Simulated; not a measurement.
# Cs2F6Fe2, a composed functional: a self-consistent calculation at fixed positions

Program: an electronic-structure code (development build), plane waves with its own PAW datasets. The cell is a known structure type with other elements put in, at an estimated volume. It was generated, and needn't be a real material.

## Input

Lengths are in Å, energies in eV and positions fractional. Keys for the starting density, mixing and convergence are left out.

```yaml
crystal:
  lattice:
    - [3.168708, 5.488363, 0.0]
    - [-3.168708, 5.488363, 0.0]
    - [0.0, 0.0, 5.282638]
  atoms:
    - { symbol: Cs, position: [0.3333, 0.3334, 0.75] }
    - { symbol: Cs, position: [0.6666, 0.6667, 0.25] }
    - { symbol: F, position: [0.15754, 0.15754, 0.25] }
    - { symbol: F, position: [0.84246, 0.31508, 0.75] }
    - { symbol: F, position: [0.68492, 0.15754, 0.25] }
    - { symbol: F, position: [0.84246, 0.84246, 0.75] }
    - { symbol: F, position: [0.15754, 0.68492, 0.25] }
    - { symbol: F, position: [0.31508, 0.84246, 0.75] }
    - { symbol: Fe, position: [0.0, 0.0, 0.0] }
    - { symbol: Fe, position: [0.0, 0.0, 0.5] }
kpoints:
  mp_grid: { grid: [2, 2, 2], shift: [0, 0, 0] }
magnetization:
  spin_polarized: false
scf:
  occupations: { method: fermi_dirac, width: 0.0195 }
hamiltonian:
  pseudopotentials: { kind: paw }
  xc: { exchange: pbe, correlation: pbe, exx: { coeff: 0.203 } }
basis:
  ecutwfc: 420
```

## Result

The hybrid ran on the mesh above. Its free energy and density were then corrected to a 4×4×4 mesh, by adding the change that a PBE run showed between the two meshes.

- Free energy: -25159.9349 eV per cell, -2515.9935 eV per atom (its zero depends on the PAW datasets)
- Valence electrons: 92
- k-points at the start of the run: 6
- Spin: not polarised

Electrons near each atom are the smooth valence density's integral over a sphere (radii in Å: Cs 1.40, F 0.96, Fe 1.40). The spheres may overlap, only waves up to 11 Å⁻¹ are summed, and the values aren't ionic charges.

| Atom | Electrons |
|---|---|
| Cs 1 | 6.69 |
| Cs 2 | 6.69 |
| F 3 | 6.68 |
| F 4 | 6.68 |
| F 5 | 6.68 |
| F 6 | 6.68 |
| F 7 | 6.68 |
| F 8 | 6.68 |
| Fe 9 | 15.18 |
| Fe 10 | 15.18 |

Long-wave Fourier components of the smooth valence density, as its integral over the cell times exp(-iG·r), in electrons:

| h k l | d, Å | Re | Im |
|---|---|---|---|
| 0 1 0 | 5.488 | 31.1 | 0.00 |
| 1 0 0 | 5.488 | 31.1 | 0.00 |
| 1 1 0 | 5.488 | 31.1 | 0.00 |
| 0 1 1 | 3.806 | -1.57 | 0.00 |
| 0 1 -1 | 3.806 | 1.57 | 0.00 |
| 1 0 1 | 3.806 | -1.57 | 0.00 |
| 1 0 -1 | 3.806 | 1.57 | 0.00 |
| 1 1 1 | 3.806 | 1.57 | 0.00 |
| 1 1 -1 | 3.806 | -1.57 | 0.00 |
| 1 -1 0 | 3.169 | 18.9 | 0.00 |
| 1 2 0 | 3.169 | 18.9 | 0.00 |
| 2 1 0 | 3.169 | 18.9 | 0.00 |
| 0 2 0 | 2.744 | 3.64 | 0.00 |
| 2 0 0 | 2.744 | 3.64 | 0.00 |

This state isn't known to be the ground state.
